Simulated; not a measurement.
# Dy2Te6, PBE +U: a self-consistent calculation at fixed positions

Program: an electronic-structure code (development build), plane waves with its own PAW datasets. The cell is a known structure type with other elements put in, at an estimated volume. It was generated, and needn't be a real material.

## Input

Lengths are in Å, energies in eV and positions fractional. Keys for the starting density, mixing and convergence are left out.

```yaml
crystal:
  lattice:
    - [4.33532587, 0.0, 0.0]
    - [2.16766294, -12.84003789, 0.0]
    - [0.0, 0.0, -4.34802847]
  atoms:
    - { symbol: Dy, position: [0.16959, 0.66082, 0.75], spin: 5.0 }
    - { symbol: Dy, position: [0.83041, 0.33918, 0.25], spin: -5.0 }
    - { symbol: Te, position: [0.29533, 0.40934, 0.75], spin: 0.0 }
    - { symbol: Te, position: [0.70467, 0.59066, 0.25], spin: 0.0 }
    - { symbol: Te, position: [0.429, 0.142, 0.25], spin: 0.0 }
    - { symbol: Te, position: [0.571, 0.858, 0.75], spin: 0.0 }
    - { symbol: Te, position: [0.07094, 0.85812, 0.25], spin: 0.0 }
    - { symbol: Te, position: [0.92906, 0.14188, 0.75], spin: 0.0 }
kpoints:
  mp_grid: { grid: [4, 2, 4], shift: [0.0, 0.0, 0.0] }
magnetization:
  spin_polarized: true
scf:
  occupations: { method: fermi_dirac }
hamiltonian:
  pseudopotentials: { kind: paw }
  xc: pbe
  hubbard: { projectors: atomic, sites: [{ species: Dy, l: f, u_eff: 5.75 }] }
basis:
  ecutwfc: 420
```

## Result

- Free energy: -63096.4948 eV per cell, -7887.0619 eV per atom (its zero depends on the PAW datasets)
- Energy extrapolated to zero smearing: -63096.4809 eV per cell
- Valence electrons: 136
- k-points at the start of the run: 18
- Spin: collinear
- Total spin moment of the cell: about 0.0 μB

Electrons near each atom are the smooth valence density's integral over a sphere (radii in Å: Dy 1.40, Te 1.40). The spheres may overlap, only waves up to 11 Å⁻¹ are summed, and the values aren't ionic charges. The spin moments are the program's own, from other spheres that don't overlap.

| Atom | Electrons | Spin moment, μB |
|---|---|---|
| Dy 1 | 17.60 | 5.04 |
| Dy 2 | 17.60 | -5.04 |
| Te 3 | 14.19 | 0.02 |
| Te 4 | 14.19 | -0.02 |
| Te 5 | 14.04 | 0.01 |
| Te 6 | 14.04 | -0.01 |
| Te 7 | 14.04 | -0.01 |
| Te 8 | 14.04 | 0.01 |

Long-wave Fourier components of the smooth valence density, as its integral over the cell times exp(-iG·r), in electrons:

| h k l | d, Å | Re | Im |
|---|---|---|---|
| 0 1 0 | 12.840 | -7.80 | 0.00 |
| 0 2 0 | 6.420 | -15.2 | 0.00 |
| 0 3 0 | 4.280 | -8.86 | 0.00 |
| 1 0 0 | 4.275 | 7.95 | 0.00 |
| 1 1 0 | 4.275 | 7.95 | 0.00 |
| 0 1 1 | 4.118 | -12.6 | 0.00 |
| 0 1 -1 | 4.118 | 12.6 | 0.00 |
| 1 2 0 | 3.868 | -11.8 | 0.00 |
| 1 -1 0 | 3.868 | -11.8 | 0.00 |
| 0 2 1 | 3.600 | 5.39 | 0.00 |
| 0 2 -1 | 3.600 | -5.39 | 0.00 |
| 1 3 0 | 3.313 | -4.89 | 0.00 |
| 1 -2 0 | 3.313 | -4.89 | 0.00 |
| 0 4 0 | 3.210 | -64.7 | 0.00 |

This state isn't known to be the ground state. An open f shell has many self-consistent states, and a run often ends in a higher one.
